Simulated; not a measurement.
# TiRh3, r2SCAN: a self-consistent calculation at fixed positions

Program: an electronic-structure code (development build), plane waves with its own PAW datasets. The cell is disordered. It was generated, and needn't be a real material.

## Input

Lengths are in Å, energies in eV and positions fractional. Keys for the starting density, mixing and convergence are left out.

```yaml
crystal:
  lattice:
    - [3.678622, -0.264623, -0.2132]
    - [0.187512, 3.903432, 0.723773]
    - [0.627192, -0.140767, 3.753097]
  atoms:
    - { symbol: Ti, position: [0.284179, 0.709788, 0.212106] }
    - { symbol: Rh, position: [0.697172, 0.621897, 0.674253] }
    - { symbol: Rh, position: [0.132056, 0.075236, 0.677469] }
    - { symbol: Rh, position: [0.814538, 0.256214, 0.188363] }
kpoints:
  mp_grid: { grid: [5, 5, 5], shift: [0.0, 0.5, 0.5] }
magnetization:
  spin_polarized: false
scf:
  occupations: { method: fermi_dirac, width: 0.0646 }
  lower_state_search: "off"
hamiltonian:
  pseudopotentials: { kind: paw }
  xc: r2scan
basis:
  ecutwfc: 500
```

## Result

- Free energy: -21749.7980 eV per cell, -5437.4495 eV per atom (its zero depends on the PAW datasets)
- Energy extrapolated to zero smearing: -21749.7693 eV per cell
- Valence electrons: 63
- k-points at the start of the run: 63
- Spin: not polarised

Electrons near each atom are the smooth valence density's integral over a sphere (radii in Å: Ti 1.40, Rh 1.40). The spheres may overlap, only waves up to 11 Å⁻¹ are summed, and the values aren't ionic charges.

| Atom | Electrons |
|---|---|
| Ti 1 | 11.41 |
| Rh 2 | 16.83 |
| Rh 3 | 16.85 |
| Rh 4 | 16.88 |

Long-wave Fourier components of the smooth valence density, as its integral over the cell times exp(-iG·r), in electrons:

| h k l | d, Å | Re | Im |
|---|---|---|---|
| 0 1 0 | 3.924 | -0.52 | -1.30 |
| 0 0 1 | 3.739 | -4.53 | 2.54 |
| 1 0 0 | 3.667 | 7.40 | 5.71 |
| 0 1 1 | 2.945 | -6.49 | 0.24 |
| 1 0 1 | 2.785 | -0.02 | 1.72 |
| 1 -1 0 | 2.751 | 2.83 | -1.40 |
| 1 1 0 | 2.613 | 13.5 | -21.4 |
| 0 1 -1 | 2.518 | 3.41 | -6.42 |
| 1 0 -1 | 2.478 | -0.47 | -0.09 |
| 1 1 1 | 2.358 | 15.7 | -8.04 |
| 1 -1 -1 | 2.239 | -21.0 | -19.8 |
| 1 -1 1 | 2.193 | 0.28 | 28.0 |
| 1 1 -1 | 1.976 | -4.65 | 15.4 |
| 0 2 0 | 1.962 | -6.49 | -13.5 |

This state isn't known to be the ground state.
